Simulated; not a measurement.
# SrFeO2, PBE with spin-orbit coupling: a self-consistent calculation at fixed positions

Program: an electronic-structure code (development build), plane waves with its own PAW datasets. The cell is strained, with displaced atoms. It was generated, and needn't be a real material.

## Input

Lengths are in Å, energies in eV and positions fractional. Keys for the starting density, mixing and convergence are left out.

```yaml
crystal:
  lattice:
    - [4.058541, 0.016936, -0.021639]
    - [0.016936, 3.995083, -0.017155]
    - [-0.01884, -0.014936, 3.493922]
  atoms:
    - { symbol: Sr, position: [0.519634, 0.519348, 0.555989] }
    - { symbol: Fe, position: [0.990369, 0.965064, 0.920246], spin: 4, spin_axis: [-0.00539, -0.00427, 0.99998] }
    - { symbol: O, position: [0.501421, 0.991574, 0.945683] }
    - { symbol: O, position: [0.027434, 0.482856, 0.989331] }
kpoints:
  mp_grid: { grid: [5, 5, 5], shift: [0.0, 0.5, 0.0] }
magnetization:
  noncollinear: true
  spin_orbit: true
scf:
  occupations: { method: fermi_dirac }
hamiltonian:
  pseudopotentials: { kind: paw_fr }
  xc: pbe
basis:
  ecutwfc: 420
```

## Result

- Free energy: -9162.4802 eV per cell, -2290.6201 eV per atom (its zero depends on the PAW datasets)
- Energy extrapolated to zero smearing: -9162.4458 eV per cell
- Valence electrons: 38
- k-points at the start of the run: 125
- Spin: spinor wavefunctions
- Total spin moment of the cell: about (-0.8, -3.4, 0.2) μB

Electrons near each atom are the smooth valence density's integral over a sphere (radii in Å: Sr 1.40, Fe 1.40, O 0.95). The spheres may overlap, only waves up to 11 Å⁻¹ are summed, and the values aren't ionic charges. The spin moments are the program's own, under a smooth weight round each atom that overlaps its neighbours', so an atom can show some of a neighbour's spin and they needn't add up to the total.

| Atom | Electrons | Spin moment (x, y, z), μB |
|---|---|---|
| Sr 1 | 8.19 | 0.00, 0.01, 0.00 |
| Fe 2 | 15.68 | -0.68, -2.94, 0.19 |
| O 3 | 5.66 | -0.08, -0.34, 0.02 |
| O 4 | 5.65 | -0.08, -0.36, 0.02 |

Long-wave Fourier components of the smooth valence density, as its integral over the cell times exp(-iG·r), in electrons:

| h k l | d, Å | Re | Im |
|---|---|---|---|
| 1 0 0 | 4.058 | 6.63 | 0.72 |
| 0 1 0 | 3.995 | 6.46 | 3.29 |
| 0 0 1 | 3.494 | 15.0 | 9.73 |
| 1 1 0 | 2.859 | 6.13 | 2.11 |
| 1 -1 0 | 2.835 | 6.69 | -0.28 |
| 1 0 -1 | 2.662 | 13.5 | -3.13 |
| 0 1 -1 | 2.641 | 13.7 | -3.33 |
| 1 0 1 | 2.634 | 12.5 | 1.99 |
| 0 1 1 | 2.619 | 11.0 | 5.94 |
| 1 1 -1 | 2.227 | -0.64 | -0.84 |
| 1 -1 -1 | 2.203 | -1.84 | -4.08 |
| 1 -1 1 | 2.200 | -0.69 | 3.84 |
| 1 1 1 | 2.198 | -2.47 | 6.74 |
| 2 0 0 | 2.029 | 16.8 | -0.62 |

This state isn't known to be the ground state.
